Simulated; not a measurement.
# Cl6SnAu2, r2SCAN: a self-consistent calculation at fixed positions

Program: an electronic-structure code (development build), plane waves with its own PAW datasets. The cell is a known structure type with other elements put in, at an estimated volume. It was generated, and needn't be a real material.

## Input

Lengths are in Å, energies in eV and positions fractional. Keys for the starting density, mixing and convergence are left out.

```yaml
crystal:
  lattice:
    - [0.0, 4.808142, 4.808142]
    - [4.808142, 0.0, 4.808142]
    - [4.808142, 4.808142, 0.0]
  atoms:
    - { symbol: Cl, position: [0.74535, 0.25465, 0.25465] }
    - { symbol: Cl, position: [0.25465, 0.74535, 0.25465] }
    - { symbol: Cl, position: [0.25465, 0.74535, 0.74535] }
    - { symbol: Cl, position: [0.74535, 0.25465, 0.74535] }
    - { symbol: Cl, position: [0.25465, 0.25465, 0.74535] }
    - { symbol: Cl, position: [0.74535, 0.74535, 0.25465] }
    - { symbol: Sn, position: [0.5, 0.5, 0.5] }
    - { symbol: Au, position: [0.25, 0.25, 0.25] }
    - { symbol: Au, position: [0.75, 0.75, 0.75] }
kpoints:
  mp_grid: { grid: [3, 3, 3], shift: [0.0, 0.0, 0.0] }
magnetization:
  spin_polarized: false
scf:
  occupations: { method: fermi_dirac, width: 0.0492 }
  lower_state_search: "off"
hamiltonian:
  pseudopotentials: { kind: paw }
  xc: r2scan
basis:
  ecutwfc: 500
```

## Result

- Free energy: -38869.6631 eV per cell, -4318.8515 eV per atom (its zero depends on the PAW datasets)
- Energy extrapolated to zero smearing: -38869.6631 eV per cell
- Valence electrons: 94
- k-points at the start of the run: 4
- Spin: not polarised

Electrons near each atom are the smooth valence density's integral over a sphere (radii in Å: Cl 1.28, Sn 1.40, Au 1.40). The spheres may overlap, only waves up to 11 Å⁻¹ are summed, and the values aren't ionic charges.

| Atom | Electrons |
|---|---|
| Cl 1 | 6.24 |
| Cl 2 | 6.24 |
| Cl 3 | 6.24 |
| Cl 4 | 6.24 |
| Cl 5 | 6.24 |
| Cl 6 | 6.24 |
| Sn 7 | 12.53 |
| Au 8 | 17.39 |
| Au 9 | 17.39 |

Long-wave Fourier components of the smooth valence density, as its integral over the cell times exp(-iG·r), in electrons:

| h k l | d, Å | Re | Im |
|---|---|---|---|
| 1 1 1 | 5.552 | -12.4 | 0.00 |
| 0 0 1 | 5.552 | -12.4 | 0.00 |
| 0 1 0 | 5.552 | -12.4 | 0.00 |
| 1 0 0 | 5.552 | -12.4 | 0.00 |
| 0 1 1 | 4.808 | -9.42 | 0.00 |
| 1 0 1 | 4.808 | -9.42 | 0.00 |
| 1 1 0 | 4.808 | -9.42 | 0.00 |
| 1 2 1 | 3.400 | 26.4 | 0.00 |
| 2 1 1 | 3.400 | 26.4 | 0.00 |
| 0 1 -1 | 3.400 | 26.4 | 0.00 |
| 1 0 -1 | 3.400 | 26.4 | 0.00 |
| 1 1 2 | 3.400 | 26.4 | 0.00 |
| 1 -1 0 | 3.400 | 26.4 | 0.00 |
| 1 2 2 | 2.899 | -7.62 | 0.00 |

This state isn't known to be the ground state.
